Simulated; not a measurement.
# Se4In2Zn, PBE: a self-consistent calculation at fixed positions

Program: an electronic-structure code (development build), plane waves with its own PAW datasets. The cell matches entry 1537376 of the Crystallography Open Database, at 0.974 times its volume per atom.

## Input

Lengths are in Å, energies in eV and positions fractional. Keys for the starting density, mixing and convergence are left out.

```yaml
crystal:
  lattice:
    - [0.0, 5.660266, 0.0]
    - [5.660266, 0.0, 0.0]
    - [2.830133, 2.830133, -5.659275]
  atoms:
    - { symbol: Se, position: [0.35, 0.39, 0.74] }
    - { symbol: Se, position: [0.61, 0.09, 0.26] }
    - { symbol: Se, position: [0.91, 0.87, 0.74] }
    - { symbol: Se, position: [0.13, 0.65, 0.26] }
    - { symbol: In, position: [0.75, 0.25, 0.5] }
    - { symbol: Zn, position: [0.0, 0.0, 0.0] }
    - { symbol: In, position: [0.5, 0.5, 0.0] }
kpoints:
  mp_grid: { grid: [4, 4, 3], shift: [0.5, 0.5, 0.0] }
magnetization:
  spin_polarized: false
scf:
  occupations: { method: fermi_dirac }
  lower_state_search: "off"
hamiltonian:
  pseudopotentials: { kind: paw }
  xc: pbe
basis:
  ecutwfc: 420
```

## Result

- Free energy: -36394.9433 eV per cell, -5199.2776 eV per atom (its zero depends on the PAW datasets)
- Energy extrapolated to zero smearing: -36394.9433 eV per cell
- Valence electrons: 102
- k-points at the start of the run: 24
- Spin: not polarised

Electrons near each atom are the smooth valence density's integral over a sphere (radii in Å: Se 1.40, In 1.40, Zn 1.40). The spheres may overlap, only waves up to 11 Å⁻¹ are summed, and the values aren't ionic charges.

| Atom | Electrons |
|---|---|
| Se 1 | 15.11 |
| Se 2 | 15.11 |
| Se 3 | 15.11 |
| Se 4 | 15.11 |
| In 5 | 11.57 |
| Zn 6 | 11.43 |
| In 7 | 11.56 |

Long-wave Fourier components of the smooth valence density, as its integral over the cell times exp(-iG·r), in electrons:

| h k l | d, Å | Re | Im |
|---|---|---|---|
| 0 0 1 | 5.659 | 7.03 | 0.00 |
| 0 1 0 | 5.062 | 2.35 | -5.26 |
| 0 1 1 | 5.062 | 2.35 | 5.26 |
| 1 0 0 | 5.062 | 2.35 | 5.26 |
| 1 0 1 | 5.062 | 2.35 | -5.26 |
| 1 1 1 | 4.002 | 8.87 | 0.00 |
| 1 -1 0 | 4.002 | 8.87 | 0.00 |
| 1 1 0 | 3.268 | 25.0 | 45.1 |
| 1 1 2 | 3.268 | 25.0 | -45.1 |
| 1 -1 1 | 3.268 | 25.0 | 45.1 |
| 1 -1 -1 | 3.268 | 25.0 | -45.1 |
| 0 1 2 | 3.139 | -1.32 | -11.3 |
| 0 1 -1 | 3.139 | -1.32 | 11.3 |
| 1 0 2 | 3.139 | -1.32 | 11.3 |

This state isn't known to be the ground state.
